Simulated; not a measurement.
# Tl4S8Cr3B, PBE: a self-consistent calculation at fixed positions

Program: an electronic-structure code (development build), plane waves with its own PAW datasets. The cell is a crystal's, with a point defect. It was generated, and needn't be a real material.

## Input

Lengths are in Å, energies in eV and positions fractional. Keys for the starting density, mixing and convergence are left out.

```yaml
crystal:
  lattice:
    - [7.044213, 0.004456, -0.011764]
    - [-3.518247, 6.027155, 0.020746]
    - [1.749549, 1.023731, 7.233785]
  atoms:
    - { symbol: Tl, position: [0.356139, 0.415724, 0.501039] }
    - { symbol: Tl, position: [0.319258, 0.913321, 0.502388] }
    - { symbol: Tl, position: [0.840423, 0.396039, 0.5209] }
    - { symbol: Tl, position: [0.837748, 0.932536, 0.497398] }
    - { symbol: S, position: [0.141326, 0.330846, 0.149026] }
    - { symbol: S, position: [0.109187, 0.812743, 0.154907] }
    - { symbol: S, position: [0.610138, 0.29971, 0.195341] }
    - { symbol: S, position: [0.597846, 0.81388, 0.176893] }
    - { symbol: Cr, position: [0.993938, 0.998101, 0.998701] }
    - { symbol: B, position: [0.98347, 0.468309, 0.984274] }
    - { symbol: Cr, position: [0.477981, 0.993958, 0.005018] }
    - { symbol: Cr, position: [0.470687, 0.467908, 0.002018] }
    - { symbol: S, position: [0.388429, 0.205465, 0.832983] }
    - { symbol: S, position: [0.378413, 0.686502, 0.832507] }
    - { symbol: S, position: [0.908541, 0.206926, 0.823812] }
    - { symbol: S, position: [0.86278, 0.70162, 0.827287] }
kpoints:
  mp_grid: { grid: [3, 3, 3], shift: [0.5, 0.5, 0.5] }
magnetization:
  spin_polarized: false
scf:
  occupations: { method: fermi_dirac }
  lower_state_search: "off"
hamiltonian:
  pseudopotentials: { kind: paw }
  xc: pbe
basis:
  ecutwfc: 420
```

## Result

- Free energy: -63284.0377 eV per cell, -3955.2524 eV per atom (its zero depends on the PAW datasets)
- Energy extrapolated to zero smearing: -63283.7380 eV per cell
- Valence electrons: 145
- k-points at the start of the run: 14
- Spin: not polarised

Electrons near each atom are the smooth valence density's integral over a sphere (radii in Å: Tl 1.40, S 1.32, Cr 1.40, B 1.15). The spheres may overlap, only waves up to 11 Å⁻¹ are summed, and the values aren't ionic charges.

| Atom | Electrons |
|---|---|
| Tl 1 | 11.21 |
| Tl 2 | 11.20 |
| Tl 3 | 11.21 |
| Tl 4 | 11.20 |
| S 5 | 5.56 |
| S 6 | 5.39 |
| S 7 | 5.27 |
| S 8 | 5.34 |
| Cr 9 | 13.65 |
| B 10 | 2.29 |
| Cr 11 | 13.58 |
| Cr 12 | 14.01 |
| S 13 | 5.54 |
| S 14 | 5.32 |
| S 15 | 5.41 |
| S 16 | 5.32 |

Long-wave Fourier components of the smooth valence density, as its integral over the cell times exp(-iG·r), in electrons:

| h k l | d, Å | Re | Im |
|---|---|---|---|
| 0 0 1 | 7.234 | 15.7 | 1.55 |
| 1 -1 0 | 6.025 | 11.0 | 0.09 |
| 0 1 0 | 5.968 | 10.7 | -4.39 |
| 1 0 0 | 5.860 | -10.3 | -4.34 |
| 1 0 1 | 5.307 | -10.1 | -2.05 |
| 1 -1 1 | 4.967 | 10.3 | -0.22 |
| 0 1 1 | 4.963 | 9.42 | -1.98 |
| 1 -1 -1 | 4.353 | 10.4 | -0.66 |
| 0 1 -1 | 4.312 | 7.30 | 1.77 |
| 1 0 -1 | 4.051 | -7.68 | -7.01 |
| 0 0 2 | 3.617 | 50.7 | -2.55 |
| 1 0 2 | 3.533 | -7.01 | -4.82 |
| 1 -2 0 | 3.489 | -8.89 | 0.22 |
| 2 -1 0 | 3.425 | 4.48 | 1.83 |

This state isn't known to be the ground state.
